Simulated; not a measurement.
# H3CaNi, RPBE: a self-consistent calculation at fixed positions

Program: an electronic-structure code (development build), plane waves with its own PAW datasets. The cell is strained, with displaced atoms. It was generated, and needn't be a real material.

## Input

Lengths are in Å, energies in eV and positions fractional. Keys for the starting density, mixing and convergence are left out.

```yaml
crystal:
  lattice:
    - [3.592238, -7.0e-05, 0.000175]
    - [-7.0e-05, 3.591489, 0.000475]
    - [0.000175, 0.000475, 3.591152]
  atoms:
    - { symbol: H, position: [0.477449, 0.99013, 0.998824] }
    - { symbol: H, position: [0.992477, 0.508782, 0.040836] }
    - { symbol: H, position: [0.995122, 0.997328, 0.491856] }
    - { symbol: Ca, position: [0.485166, 0.497747, 0.491596] }
    - { symbol: Ni, position: [0.005908, 0.994877, 0.013264] }
kpoints:
  mp_grid: { grid: [5, 5, 5], shift: [0.5, 0.5, 0.5] }
magnetization:
  spin_polarized: false
scf:
  occupations: { method: fermi_dirac, width: 0.0115 }
  lower_state_search: "off"
hamiltonian:
  pseudopotentials: { kind: paw }
  xc: rpbe
basis:
  ecutwfc: 420
```

## Result

- Free energy: -7715.8199 eV per cell, -1543.1640 eV per atom (its zero depends on the PAW datasets)
- Energy extrapolated to zero smearing: -7715.8184 eV per cell
- Valence electrons: 31
- k-points at the start of the run: 63
- Spin: not polarised

Electrons near each atom are the smooth valence density's integral over a sphere (radii in Å: H 0.66, Ca 1.40, Ni 1.38). The spheres may overlap, only waves up to 11 Å⁻¹ are summed, and the values aren't ionic charges.

| Atom | Electrons |
|---|---|
| H 1 | 0.68 |
| H 2 | 0.68 |
| H 3 | 0.68 |
| Ca 4 | 8.54 |
| Ni 5 | 17.83 |

Long-wave Fourier components of the smooth valence density, as its integral over the cell times exp(-iG·r), in electrons:

| h k l | d, Å | Re | Im |
|---|---|---|---|
| 1 0 0 | 3.592 | 9.10 | -1.22 |
| 0 1 0 | 3.591 | 9.06 | 0.49 |
| 0 0 1 | 3.591 | 9.01 | -1.82 |
| 1 -1 0 | 2.540 | 16.6 | -0.60 |
| 1 0 1 | 2.540 | 16.5 | -1.08 |
| 0 1 1 | 2.540 | 16.6 | -0.13 |
| 1 1 0 | 2.540 | 16.6 | 0.36 |
| 1 0 -1 | 2.540 | 16.6 | 0.88 |
| 0 1 -1 | 2.539 | 16.6 | 1.19 |
| 1 1 1 | 2.074 | 5.59 | -1.59 |
| 1 -1 -1 | 2.074 | 5.59 | -0.14 |
| 1 -1 1 | 2.074 | 5.47 | -2.16 |
| 1 1 -1 | 2.073 | 5.55 | 0.43 |
| 2 0 0 | 1.796 | 13.5 | 0.00 |

This state isn't known to be the ground state.
